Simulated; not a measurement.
# Ag6Te4Cs2, r2SCAN with spin-orbit coupling: a self-consistent calculation at fixed positions

Program: an electronic-structure code (development build), plane waves with its own PAW datasets. The cell is a known structure type with other elements put in, then strained and with its atoms displaced. It was generated, and needn't be a real material.

## Input

Lengths are in Å, energies in eV and positions fractional. Keys for the starting density, mixing and convergence are left out.

```yaml
crystal:
  lattice:
    - [0.005745, 4.687643, -0.00857]
    - [8.891368, -2.332906, 0.001485]
    - [3.639203, 0.020119, -8.580273]
  atoms:
    - { symbol: Ag, position: [0.700975, 0.391197, 0.543662] }
    - { symbol: Ag, position: [0.305093, 0.628401, 0.447268] }
    - { symbol: Te, position: [0.539612, 0.049773, 0.777339] }
    - { symbol: Te, position: [0.500931, 0.964371, 0.221602] }
    - { symbol: Te, position: [0.22479, 0.416186, 0.298794] }
    - { symbol: Te, position: [0.787062, 0.585174, 0.692071] }
    - { symbol: Ag, position: [0.055168, 0.115286, 0.599441] }
    - { symbol: Ag, position: [0.947126, 0.873308, 0.419298] }
    - { symbol: Cs, position: [0.126198, 0.27572, 0.954659] }
    - { symbol: Cs, position: [0.852473, 0.717121, 0.055898] }
    - { symbol: Ag, position: [0.578034, 0.168899, 0.367099] }
    - { symbol: Ag, position: [0.398308, 0.820678, 0.630404] }
kpoints:
  mp_grid: { grid: [4, 3, 2], shift: [0.5, 0.5, 0.0] }
magnetization:
  noncollinear: true
  spin_orbit: true
scf:
  occupations: { method: fermi_dirac }
hamiltonian:
  pseudopotentials: { kind: paw_fr }
  xc: r2scan
basis:
  ecutwfc: 500
```

## Result

- Free energy: -84862.9225 eV per cell, -7071.9102 eV per atom (its zero depends on the PAW datasets)
- Energy extrapolated to zero smearing: -84862.9219 eV per cell
- Valence electrons: 196
- k-points at the start of the run: 12
- Spin: spinor wavefunctions, with every site's spin moment under 0.01 μB

Electrons near each atom are the smooth valence density's integral over a sphere (radii in Å: Ag 1.40, Te 1.40, Cs 1.40). The spheres may overlap, only waves up to 11 Å⁻¹ are summed, and the values aren't ionic charges.

| Atom | Electrons |
|---|---|
| Ag 1 | 18.03 |
| Ag 2 | 18.02 |
| Te 3 | 14.16 |
| Te 4 | 14.18 |
| Te 5 | 14.13 |
| Te 6 | 14.17 |
| Ag 7 | 17.99 |
| Ag 8 | 18.01 |
| Cs 9 | 6.70 |
| Cs 10 | 6.70 |
| Ag 11 | 17.98 |
| Ag 12 | 17.97 |

Long-wave Fourier components of the smooth valence density, as its integral over the cell times exp(-iG·r), in electrons:

| h k l | d, Å | Re | Im |
|---|---|---|---|
| 0 0 1 | 8.579 | -78.9 | -0.14 |
| 0 1 0 | 8.187 | 16.3 | 1.85 |
| 0 1 1 | 7.585 | -1.89 | -2.90 |
| 0 1 -1 | 5.023 | 7.42 | -5.06 |
| 0 1 2 | 4.612 | -5.40 | 4.15 |
| 1 0 0 | 4.508 | -19.6 | 1.39 |
| 1 -1 0 | 4.506 | -20.8 | -0.81 |
| 0 2 1 | 4.428 | 19.1 | -0.35 |
| 0 0 2 | 4.290 | 1.87 | -1.92 |
| 1 0 1 | 4.186 | -10.9 | 5.02 |
| 1 -1 -1 | 4.171 | -7.32 | 3.51 |
| 0 2 0 | 4.093 | 9.30 | -3.62 |
| 1 -1 1 | 3.828 | 16.9 | 4.62 |
| 1 0 -1 | 3.819 | 15.5 | -2.74 |

This state isn't known to be the ground state.
